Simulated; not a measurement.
# LuBi2O4Br, a composed functional: a self-consistent calculation at fixed positions

Program: an electronic-structure code (development build), plane waves with its own PAW datasets. The cell is strained, with displaced atoms. It was generated, and needn't be a real material.

## Input

Lengths are in Å, energies in eV and positions fractional. Keys for the starting density, mixing and convergence are left out.

```yaml
crystal:
  lattice:
    - [3.901015, 0.026212, -0.030313]
    - [0.026212, 3.868088, -0.015121]
    - [-0.071979, -0.035904, 9.152429]
  atoms:
    - { symbol: Lu, position: [0.977182, 0.990932, 0.006752] }
    - { symbol: Bi, position: [0.486229, 0.493343, 0.727683] }
    - { symbol: Bi, position: [0.516029, 0.497992, 0.283275] }
    - { symbol: O, position: [0.470901, 0.00441, 0.860259] }
    - { symbol: O, position: [0.996719, 0.535989, 0.865042] }
    - { symbol: O, position: [0.504916, 0.040585, 0.15541] }
    - { symbol: O, position: [0.993016, 0.510165, 0.152599] }
    - { symbol: Br, position: [0.019856, 0.023809, 0.484921] }
kpoints:
  mp_grid: { grid: [5, 5, 2], shift: [0.5, 0.0, 0.5] }
magnetization:
  spin_polarized: false
scf:
  occupations: { method: gaussian, width: 0.1111 }
  lower_state_search: "off"
hamiltonian:
  pseudopotentials: { kind: paw }
  xc: { exchange: r2scan, correlation: pbe }
basis:
  ecutwfc: 500
```

## Result

- Free energy: -44633.4312 eV per cell, -5579.1789 eV per atom (its zero depends on the PAW datasets)
- Energy extrapolated to zero smearing: -44633.4312 eV per cell
- Valence electrons: 86
- k-points at the start of the run: 25
- Spin: not polarised

Electrons near each atom are the smooth valence density's integral over a sphere (radii in Å: Lu 1.40, Bi 1.40, O 0.95, Br 1.40). The spheres may overlap, only waves up to 11 Å⁻¹ are summed, and the values aren't ionic charges.

| Atom | Electrons |
|---|---|
| Lu 1 | 22.90 |
| Bi 2 | 12.59 |
| Bi 3 | 12.69 |
| O 4 | 5.71 |
| O 5 | 5.72 |
| O 6 | 5.75 |
| O 7 | 5.73 |
| Br 8 | 6.14 |

Long-wave Fourier components of the smooth valence density, as its integral over the cell times exp(-iG·r), in electrons:

| h k l | d, Å | Re | Im |
|---|---|---|---|
| 0 0 1 | 9.151 | 26.8 | -2.24 |
| 0 0 2 | 4.576 | -0.48 | 1.15 |
| 1 0 0 | 3.900 | 4.15 | 1.95 |
| 0 1 0 | 3.868 | 4.11 | 0.01 |
| 1 0 -1 | 3.608 | 15.8 | 4.04 |
| 0 1 -1 | 3.572 | 19.4 | 2.78 |
| 1 0 1 | 3.568 | 21.1 | 1.55 |
| 0 1 1 | 3.553 | 16.9 | 0.83 |
| 0 0 3 | 3.050 | 5.55 | -1.23 |
| 1 0 -2 | 2.991 | 33.9 | 3.91 |
| 0 1 -2 | 2.965 | 35.4 | 2.80 |
| 1 0 2 | 2.946 | 35.0 | 0.19 |
| 0 1 2 | 2.943 | 32.0 | -0.57 |
| 1 1 0 | 2.765 | 15.7 | 4.40 |

This state isn't known to be the ground state.
